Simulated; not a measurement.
# Au6In2Sr2, r2SCAN: a self-consistent calculation at fixed positions

Program: an electronic-structure code (development build), plane waves with its own PAW datasets. The cell is a slab in vacuum. It was generated, and needn't be a real material.

## Input

Lengths are in Å, energies in eV and positions fractional. Keys for the starting density, mixing and convergence are left out.

```yaml
crystal:
  lattice:
    - [6.064787, 0.0, 0.0]
    - [0.212261, -5.940788, 0.0]
    - [0.0, 0.0, 22.44191806]
  atoms:
    - { symbol: Au, position: [0.057032, 0.483426, 0.37875551] }
    - { symbol: Au, position: [0.925053, 0.441596, 0.54867691] }
    - { symbol: Au, position: [0.435781, 0.48813, 0.53929415] }
    - { symbol: Au, position: [0.47636, 0.470436, 0.39545869] }
    - { symbol: Au, position: [0.118342, 0.821678, 0.6212445] }
    - { symbol: Au, position: [0.702324, 0.230193, 0.45897334] }
    - { symbol: In, position: [0.145355, 0.311376, 0.61266002] }
    - { symbol: In, position: [0.737084, 0.725932, 0.46657512] }
    - { symbol: Sr, position: [0.276339, 0.976247, 0.45843689] }
    - { symbol: Sr, position: [0.685519, 0.025681, 0.62057276] }
kpoints:
  mp_grid: { grid: [3, 3, 1], shift: [0.0, 0.0, 0.0] }
magnetization:
  spin_polarized: false
scf:
  occupations: { method: cold, width: 0.0164 }
  lower_state_search: "off"
hamiltonian:
  pseudopotentials: { kind: paw }
  xc: r2scan
efield:
  axis: 3
  dipole_correction: true
basis:
  ecutwfc: 500
```

## Result

- Free energy: -97312.1166 eV per cell, -9731.2117 eV per atom (its zero depends on the PAW datasets)
- Energy extrapolated to zero smearing: -97312.1167 eV per cell
- Valence electrons: 160
- k-points at the start of the run: 5
- Spin: not polarised

Electrons near each atom are the smooth valence density's integral over a sphere (radii in Å: Au 1.40, In 1.40, Sr 1.40). The spheres may overlap, only waves up to 11 Å⁻¹ are summed, and the values aren't ionic charges.

| Atom | Electrons |
|---|---|
| Au 1 | 17.76 |
| Au 2 | 18.30 |
| Au 3 | 17.85 |
| Au 4 | 17.98 |
| Au 5 | 17.80 |
| Au 6 | 17.99 |
| In 7 | 12.13 |
| In 8 | 11.51 |
| Sr 9 | 7.96 |
| Sr 10 | 7.98 |

Long-wave Fourier components of the smooth valence density, as its integral over the cell times exp(-iG·r), in electrons:

| h k l | d, Å | Re | Im |
|---|---|---|---|
| 0 0 1 | 22.442 | -135 | 3.81 |
| 0 0 2 | 11.221 | 75.2 | -4.35 |
| 0 0 3 | 7.481 | -10.2 | 1.14 |
| 1 0 0 | 6.061 | 7.83 | -1.05 |
| 0 1 0 | 5.941 | -46.6 | -13.0 |
| 1 0 1 | 5.851 | 4.38 | 8.89 |
| 1 0 -1 | 5.851 | -9.57 | -16.5 |
| 0 1 1 | 5.743 | 34.9 | 30.4 |
| 0 1 -1 | 5.743 | 45.8 | -5.30 |
| 0 0 4 | 5.611 | -30.8 | 3.31 |
| 1 0 2 | 5.333 | -21.2 | -5.35 |
| 1 0 -2 | 5.333 | 2.51 | 35.6 |
| 0 1 2 | 5.250 | -17.2 | -32.3 |
| 0 1 -2 | 5.250 | -31.9 | 10.4 |

This state isn't known to be the ground state.
